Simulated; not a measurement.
# CoBa2, r2SCAN: a self-consistent calculation at fixed positions

Program: an electronic-structure code (development build), plane waves with its own PAW datasets. The system is an isolated atom, molecule or cluster in a periodic box.

## Input

Lengths are in Å, energies in eV and positions fractional. Keys for the starting density, mixing and convergence are left out.

```yaml
crystal:
  lattice:
    - [12.261186, 0.0, 0.0]
    - [0.0, 12.261186, 0.0]
    - [0.0, 0.0, 12.261186]
  atoms:
    - { symbol: Co, position: [0.5, 0.5, 0.5], spin: 3 }
    - { symbol: Ba, position: [0.658205814, 0.658205814, 0.658144772] }
    - { symbol: Ba, position: [0.341794186, 0.658205814, 0.658144772] }
kpoints:
  mp_grid: { grid: [1, 1, 1], shift: [0.0, 0.0, 0.0] }
magnetization:
  spin_polarized: true
scf:
  occupations: { method: cold, width: 0.0637 }
hamiltonian:
  pseudopotentials: { kind: paw }
  xc: r2scan
basis:
  ecutwfc: 500
```

## Result

- Free energy: -17054.5593 eV per cell, -5684.8531 eV per atom (its zero depends on the PAW datasets)
- Energy extrapolated to zero smearing: -17054.5593 eV per cell
- Valence electrons: 37
- k-points at the start of the run: 1
- Spin: collinear
- Total spin moment of the cell: about 1.0 μB

Electrons near each atom are the smooth valence density's integral over a sphere (radii in Å: Co 1.39, Ba 1.40). The spheres may overlap, only waves up to 11 Å⁻¹ are summed, and the values aren't ionic charges. The spin moments are the program's own, from other spheres that don't overlap.

| Atom | Electrons | Spin moment, μB |
|---|---|---|
| Co 1 | 15.91 | 2.16 |
| Ba 2 | 7.30 | -0.08 |
| Ba 3 | 7.30 | -0.08 |

Long-wave Fourier components of the smooth valence density, as its integral over the cell times exp(-iG·r), in electrons:

| h k l | d, Å | Re | Im |
|---|---|---|---|
| 0 0 1 | 12.261 | -26.7 | 15.2 |
| 0 1 0 | 12.261 | -26.7 | 15.2 |
| 1 0 0 | 12.261 | -26.9 | 0.00 |
| 0 1 1 | 8.670 | 9.73 | -15.2 |
| 0 1 -1 | 8.670 | 33.3 | 0.01 |
| 1 0 1 | 8.670 | 21.5 | -7.82 |
| 1 0 -1 | 8.670 | 21.5 | 7.82 |
| 1 1 0 | 8.670 | 21.5 | -7.82 |
| 1 -1 0 | 8.670 | 21.5 | 7.82 |
| 1 1 1 | 7.079 | -12.6 | 7.86 |
| 1 1 -1 | 7.079 | -24.7 | 0.02 |
| 1 -1 1 | 7.079 | -24.7 | -0.02 |
| 1 -1 -1 | 7.079 | -12.6 | -7.86 |
| 0 0 2 | 6.131 | 9.88 | -13.4 |

A later search on this cell and these settings reached a state 8.2 meV per atom lower, so the state above isn't the ground state.
